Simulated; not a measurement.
# TbO2, PBEsol +U with spin-orbit coupling: a self-consistent calculation at fixed positions

Program: an electronic-structure code (development build), plane waves with its own PAW datasets. The cell is a known structure type with other elements put in, at an estimated volume, with no exact symmetry. It was generated, and needn't be a real material.

## Input

Lengths are in Å, energies in eV and positions fractional. Keys for the starting density, mixing and convergence are left out.

```yaml
crystal:
  lattice:
    - [0.0, 2.62843943, 2.62843943]
    - [2.62843943, 0.0, 2.62843943]
    - [2.62843943, 2.62843943, 0.0]
  atoms:
    - { symbol: Tb, position: [0.033659856, 0.003502645, 0.963388263] }
    - { symbol: O, position: [0.219997069, 0.245511684, 0.269777797] }
    - { symbol: O, position: [0.730687612, 0.748260311, 0.76079104] }
kpoints:
  mp_grid: { grid: [6, 6, 6], shift: [0.0, 0.0, 0.0] }
magnetization:
  noncollinear: true
  spin_orbit: true
scf:
  occupations: { method: gaussian, width: 0.059 }
hamiltonian:
  pseudopotentials: { kind: paw_fr }
  xc: pbesol
  hubbard:
    projectors: all-electron-ortho-atomic
    sites: [{ species: Tb, l: f, u_eff: 2.91 }]
basis:
  ecutwfc: 420
```

## Result

- Free energy: -10967.3132 eV per cell, -3655.7711 eV per atom (its zero depends on the PAW datasets)
- Energy extrapolated to zero smearing: -10967.3086 eV per cell
- Valence electrons: 31
- k-points at the start of the run: 112
- Spin: spinor wavefunctions, with every site's spin moment under 0.01 μB

Electrons near each atom are the smooth valence density's integral over a sphere (radii in Å: Tb 1.40, O 0.95). The spheres may overlap, only waves up to 11 Å⁻¹ are summed, and the values aren't ionic charges.

| Atom | Electrons |
|---|---|
| Tb 1 | 17.16 |
| O 2 | 5.65 |
| O 3 | 5.65 |

Eigenvalues of the Hubbard occupation matrices (spin and orbital together):

- Tb 1 4f: 0.04 0.04 0.05 0.05 0.09 0.09 0.89 0.89 0.98 0.98 0.99 0.99 0.99 0.99

Long-wave Fourier components of the smooth valence density, as its integral over the cell times exp(-iG·r), in electrons:

| h k l | d, Å | Re | Im |
|---|---|---|---|
| 0 1 0 | 3.035 | 11.7 | -0.25 |
| 1 0 0 | 3.035 | 11.7 | -2.39 |
| 1 1 1 | 3.035 | 11.5 | -0.05 |
| 0 0 1 | 3.035 | 11.1 | 2.67 |
| 0 1 1 | 2.628 | 1.96 | 2.76 |
| 1 0 1 | 2.628 | 2.16 | -0.29 |
| 1 1 0 | 2.628 | 2.01 | -3.82 |
| 1 1 2 | 1.859 | 12.0 | 1.42 |
| 1 -1 0 | 1.859 | 12.0 | -0.54 |
| 1 2 1 | 1.859 | 12.1 | 0.36 |
| 2 1 1 | 1.859 | 11.9 | -0.19 |
| 0 1 -1 | 1.859 | 11.9 | -1.06 |
| 1 0 -1 | 1.859 | 11.4 | -1.54 |
| 1 2 2 | 1.585 | 4.98 | 1.05 |

A later search on this cell and these settings reached a state 1860 meV per atom lower, so the state above isn't the ground state. An open f shell has many self-consistent states, and a run often ends in a higher one.
